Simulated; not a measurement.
# Pt3Lu, r2SCAN: a self-consistent calculation at fixed positions

Program: an electronic-structure code (development build), plane waves with its own PAW datasets. The cell is a known structure type with other elements put in, at an estimated volume, with no exact symmetry. It was generated, and needn't be a real material.

## Input

Lengths are in Å, energies in eV and positions fractional. Keys for the starting density, mixing and convergence are left out.

```yaml
crystal:
  lattice:
    - [4.09628269, -0.02983764, -0.06073656]
    - [-0.02983764, 4.22871756, 0.17544256]
    - [-0.06073656, 0.17544256, 4.15999322]
  atoms:
    - { symbol: Pt, position: [0.006198, 0.461358, 0.478182] }
    - { symbol: Pt, position: [0.528488, 0.038949, 0.457216] }
    - { symbol: Pt, position: [0.518476, 0.518293, 0.998126] }
    - { symbol: Lu, position: [0.99507, 0.001653, 0.940486] }
kpoints:
  mp_grid: { grid: [5, 4, 4], shift: [0.5, 0.0, 0.5] }
magnetization:
  spin_polarized: false
scf:
  occupations: { method: fermi_dirac }
  lower_state_search: "off"
hamiltonian:
  pseudopotentials: { kind: paw }
  xc: r2scan
basis:
  ecutwfc: 500
```

## Result

- Free energy: -52357.7034 eV per cell, -13089.4259 eV per atom (its zero depends on the PAW datasets)
- Energy extrapolated to zero smearing: -52357.6511 eV per cell
- Valence electrons: 79
- k-points at the start of the run: 40
- Spin: not polarised

Electrons near each atom are the smooth valence density's integral over a sphere (radii in Å: Pt 1.40, Lu 1.40). The spheres may overlap, only waves up to 11 Å⁻¹ are summed, and the values aren't ionic charges.

| Atom | Electrons |
|---|---|
| Pt 1 | 17.03 |
| Pt 2 | 17.04 |
| Pt 3 | 16.99 |
| Lu 4 | 23.05 |

Long-wave Fourier components of the smooth valence density, as its integral over the cell times exp(-iG·r), in electrons:

| h k l | d, Å | Re | Im |
|---|---|---|---|
| 0 1 0 | 4.217 | 6.43 | -5.29 |
| 0 0 1 | 4.148 | 5.59 | 2.02 |
| 1 0 0 | 4.095 | 6.63 | 4.11 |
| 0 1 1 | 3.088 | 4.44 | 11.3 |
| 1 0 -1 | 2.957 | 4.50 | -7.15 |
| 1 -1 0 | 2.956 | 6.73 | 3.04 |
| 1 1 0 | 2.920 | 7.16 | 0.11 |
| 1 0 1 | 2.873 | 5.00 | 7.62 |
| 0 1 -1 | 2.841 | 6.39 | 1.26 |
| 1 -1 -1 | 2.503 | 40.2 | -10.5 |
| 1 1 1 | 2.430 | 38.7 | 5.41 |
| 1 1 -1 | 2.347 | 36.0 | -11.7 |
| 1 -1 1 | 2.322 | 36.8 | 7.34 |
| 0 2 0 | 2.109 | 32.3 | -1.91 |

This state isn't known to be the ground state.
